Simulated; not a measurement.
# I2Mo6Se6, r2SCAN: a self-consistent calculation at fixed positions

Program: an electronic-structure code (development build), plane waves with its own PAW datasets. The cell is a known structure type with other elements put in, at an estimated volume. It was generated, and needn't be a real material.

## Input

Lengths are in Å, energies in eV and positions fractional. Keys for the starting density, mixing and convergence are left out.

```yaml
crystal:
  lattice:
    - [6.88858522, 0.0, 0.0]
    - [-0.53208286, 6.86800327, 0.0]
    - [-0.53208286, -0.57489988, 6.84390367]
  atoms:
    - { symbol: I, position: [0.18894, 0.18894, 0.18894] }
    - { symbol: I, position: [0.81106, 0.81106, 0.81106] }
    - { symbol: Mo, position: [0.22024, 0.40792, 0.54803] }
    - { symbol: Mo, position: [0.54803, 0.22024, 0.40792] }
    - { symbol: Mo, position: [0.40792, 0.54803, 0.22024] }
    - { symbol: Mo, position: [0.77976, 0.59208, 0.45197] }
    - { symbol: Mo, position: [0.45197, 0.77976, 0.59208] }
    - { symbol: Mo, position: [0.59208, 0.45197, 0.77976] }
    - { symbol: Se, position: [0.37551, 0.13347, 0.7199] }
    - { symbol: Se, position: [0.7199, 0.37551, 0.13347] }
    - { symbol: Se, position: [0.13347, 0.7199, 0.37551] }
    - { symbol: Se, position: [0.62449, 0.86653, 0.2801] }
    - { symbol: Se, position: [0.2801, 0.62449, 0.86653] }
    - { symbol: Se, position: [0.86653, 0.2801, 0.62449] }
kpoints:
  mp_grid: { grid: [3, 3, 3], shift: [0.0, 0.0, 0.0] }
magnetization:
  spin_polarized: false
scf:
  occupations: { method: gaussian, width: 0.2719 }
  lower_state_search: "off"
hamiltonian:
  pseudopotentials: { kind: paw }
  xc: r2scan
basis:
  ecutwfc: 500
```

## Result

- Free energy: -77737.8002 eV per cell, -5552.7000 eV per atom (its zero depends on the PAW datasets)
- Energy extrapolated to zero smearing: -77737.6588 eV per cell
- Valence electrons: 214
- k-points at the start of the run: 6
- Spin: not polarised

Electrons near each atom are the smooth valence density's integral over a sphere (radii in Å: I 1.40, Mo 1.40, Se 1.40). The spheres may overlap, only waves up to 11 Å⁻¹ are summed, and the values aren't ionic charges.

| Atom | Electrons |
|---|---|
| I 1 | 15.15 |
| I 2 | 15.15 |
| Mo 3 | 12.68 |
| Mo 4 | 12.68 |
| Mo 5 | 12.68 |
| Mo 6 | 12.68 |
| Mo 7 | 12.68 |
| Mo 8 | 12.68 |
| Se 9 | 15.22 |
| Se 10 | 15.22 |
| Se 11 | 15.22 |
| Se 12 | 15.22 |
| Se 13 | 15.22 |
| Se 14 | 15.22 |

Long-wave Fourier components of the smooth valence density, as its integral over the cell times exp(-iG·r), in electrons:

| h k l | d, Å | Re | Im |
|---|---|---|---|
| 0 0 1 | 6.844 | -34.9 | 0.00 |
| 1 0 0 | 6.844 | -34.9 | 0.00 |
| 0 1 0 | 6.844 | -34.9 | 0.00 |
| 1 0 -1 | 5.056 | 2.35 | 0.00 |
| 0 1 -1 | 5.056 | 2.35 | 0.00 |
| 1 -1 0 | 5.056 | 2.35 | 0.00 |
| 0 1 1 | 4.649 | 0.73 | 0.00 |
| 1 0 1 | 4.649 | 0.73 | 0.00 |
| 1 1 0 | 4.649 | 0.73 | 0.00 |
| 1 -1 1 | 4.066 | 17.7 | 0.00 |
| 1 -1 -1 | 4.066 | 17.7 | 0.00 |
| 1 1 -1 | 4.066 | 17.7 | 0.00 |
| 1 1 1 | 3.657 | 12.5 | 0.00 |
| 0 0 2 | 3.422 | -35.1 | 0.00 |

This state isn't known to be the ground state.
